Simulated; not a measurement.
# BaCrO3, r2SCAN: a self-consistent calculation at fixed positions

Program: an electronic-structure code (development build), plane waves with its own PAW datasets. The cell is a known structure type with other elements put in, at an estimated volume. It was generated, and needn't be a real material.

## Input

Lengths are in Å, energies in eV and positions fractional. Keys for the starting density, mixing and convergence are left out.

```yaml
crystal:
  lattice:
    - [3.94595958, 0.0, 0.0]
    - [0.0, 3.94595958, 0.0]
    - [0.0, 0.0, 3.94595958]
  atoms:
    - { symbol: Ba, position: [0.0, 0.0, 0.0] }
    - { symbol: Cr, position: [0.5, 0.5, 0.5] }
    - { symbol: O, position: [0.0, 0.5, 0.5] }
    - { symbol: O, position: [0.5, 0.0, 0.5] }
    - { symbol: O, position: [0.5, 0.5, 0.0] }
kpoints:
  mp_grid: { grid: [5, 5, 5], shift: [0.0, 0.0, 0.0] }
magnetization:
  spin_polarized: false
scf:
  occupations: { method: gaussian, width: 0.1693 }
  lower_state_search: "off"
hamiltonian:
  pseudopotentials: { kind: paw }
  xc: r2scan
basis:
  ecutwfc: 500
```

## Result

- Free energy: -11057.2183 eV per cell, -2211.4437 eV per atom (its zero depends on the PAW datasets)
- Energy extrapolated to zero smearing: -11057.2038 eV per cell
- Valence electrons: 42
- k-points at the start of the run: 10
- Spin: not polarised

Electrons near each atom are the smooth valence density's integral over a sphere (radii in Å: Ba 1.40, Cr 1.40, O 0.95). The spheres may overlap, only waves up to 11 Å⁻¹ are summed, and the values aren't ionic charges.

| Atom | Electrons |
|---|---|
| Ba 1 | 7.45 |
| Cr 2 | 14.11 |
| O 3 | 5.70 |
| O 4 | 5.70 |
| O 5 | 5.70 |

Long-wave Fourier components of the smooth valence density, as the integral over the cell of the density times exp(-iG·r), in electrons:

| h k l | d, Å | Re | Im |
|---|---|---|---|
| 0 0 1 | 3.946 | -10.6 | 0.00 |
| 0 1 0 | 3.946 | -10.6 | 0.00 |
| 1 0 0 | 3.946 | -10.6 | 0.00 |
| 0 1 1 | 2.790 | 7.42 | 0.00 |
| 0 1 -1 | 2.790 | 7.42 | 0.00 |
| 1 0 1 | 2.790 | 7.42 | 0.00 |
| 1 0 -1 | 2.790 | 7.42 | 0.00 |
| 1 1 0 | 2.790 | 7.42 | 0.00 |
| 1 -1 0 | 2.790 | 7.42 | 0.00 |
| 1 1 1 | 2.278 | 4.95 | 0.00 |
| 1 1 -1 | 2.278 | 4.95 | 0.00 |
| 1 -1 1 | 2.278 | 4.95 | 0.00 |
| 1 -1 -1 | 2.278 | 4.95 | 0.00 |
| 0 0 2 | 1.973 | 16.1 | 0.00 |

This state isn't known to be the ground state. Spin polarisation was switched off, and a magnetic state may lie much lower.
